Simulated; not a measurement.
# Cr2Mn2F9, a composed functional: a self-consistent calculation at fixed positions

Program: an electronic-structure code (development build), plane waves with its own PAW datasets. The cell is a crystal's, with a point defect. It was generated, and needn't be a real material.

## Input

Lengths are in Å, energies in eV and positions fractional. Keys for the starting density, mixing and convergence are left out.

```yaml
crystal:
  lattice:
    - [4.376578, 3.138182, -0.095377]
    - [4.379488, -3.142278, 0.074729]
    - [3.152683, 0.178729, -6.83849]
  atoms:
    - { symbol: Cr, position: [0.953815, 0.016804, 0.010988] }
    - { symbol: Cr, position: [0.06114, 0.93525, 0.493356] }
    - { symbol: Mn, position: [0.496513, 0.437964, 0.768295] }
    - { symbol: Mn, position: [0.522907, 0.50613, 0.256216] }
    - { symbol: F, position: [0.060734, 0.908553, 0.245536] }
    - { symbol: F, position: [0.73109, 0.282979, 0.032095] }
    - { symbol: F, position: [0.704461, 0.22646, 0.464938] }
    - { symbol: F, position: [0.326982, 0.668446, 0.957609] }
    - { symbol: F, position: [0.327983, 0.695126, 0.533455] }
    - { symbol: F, position: [0.30542, 0.168688, 0.860566] }
    - { symbol: F, position: [0.78167, 0.73521, 0.617132] }
    - { symbol: F, position: [0.721081, 0.779363, 0.151904] }
    - { symbol: F, position: [0.168301, 0.297954, 0.409207] }
kpoints:
  mp_grid: { grid: [4, 4, 3], shift: [0.5, 0.0, 0.0] }
magnetization:
  spin_polarized: false
scf:
  occupations: { method: fermi_dirac }
  lower_state_search: "off"
hamiltonian:
  pseudopotentials: { kind: paw }
  xc: { exchange: r2scan, correlation: pbesol }
basis:
  ecutwfc: 500
```

## Result

- Free energy: -21883.5780 eV per cell, -1683.3522 eV per atom (its zero depends on the PAW datasets)
- Energy extrapolated to zero smearing: -21883.2995 eV per cell
- Valence electrons: 121
- k-points at the start of the run: 24
- Spin: not polarised

Electrons near each atom are the smooth valence density's integral over a sphere (radii in Å: Cr 1.40, Mn 1.40, F 0.96). The spheres may overlap, only waves up to 11 Å⁻¹ are summed, and the values aren't ionic charges.

| Atom | Electrons |
|---|---|
| Cr 1 | 14.90 |
| Cr 2 | 14.38 |
| Mn 3 | 14.30 |
| Mn 4 | 14.13 |
| F 5 | 6.79 |
| F 6 | 6.95 |
| F 7 | 6.72 |
| F 8 | 6.73 |
| F 9 | 6.86 |
| F 10 | 6.76 |
| F 11 | 6.72 |
| F 12 | 6.79 |
| F 13 | 6.70 |

Long-wave Fourier components of the smooth valence density, as its integral over the cell times exp(-iG·r), in electrons:

| h k l | d, Å | Re | Im |
|---|---|---|---|
| 0 0 1 | 6.824 | -1.43 | -7.28 |
| 0 1 0 | 4.980 | -0.72 | 2.52 |
| 1 0 0 | 4.868 | -4.86 | 0.27 |
| 1 0 1 | 4.681 | 2.46 | -2.54 |
| 0 1 1 | 4.529 | 6.88 | -10.5 |
| 1 1 1 | 4.311 | -1.79 | -8.03 |
| 1 1 0 | 3.971 | 48.7 | 5.69 |
| 0 1 -1 | 3.655 | -3.05 | -0.92 |
| 1 0 -1 | 3.498 | -11.5 | 15.3 |
| 0 0 2 | 3.412 | 13.0 | 3.16 |
| 1 1 2 | 3.387 | 13.8 | 2.90 |
| 1 0 2 | 3.296 | 51.0 | -5.66 |
| 0 1 2 | 3.160 | 48.5 | -3.49 |
| 1 -1 0 | 3.137 | 39.6 | -5.99 |

This state isn't known to be the ground state.
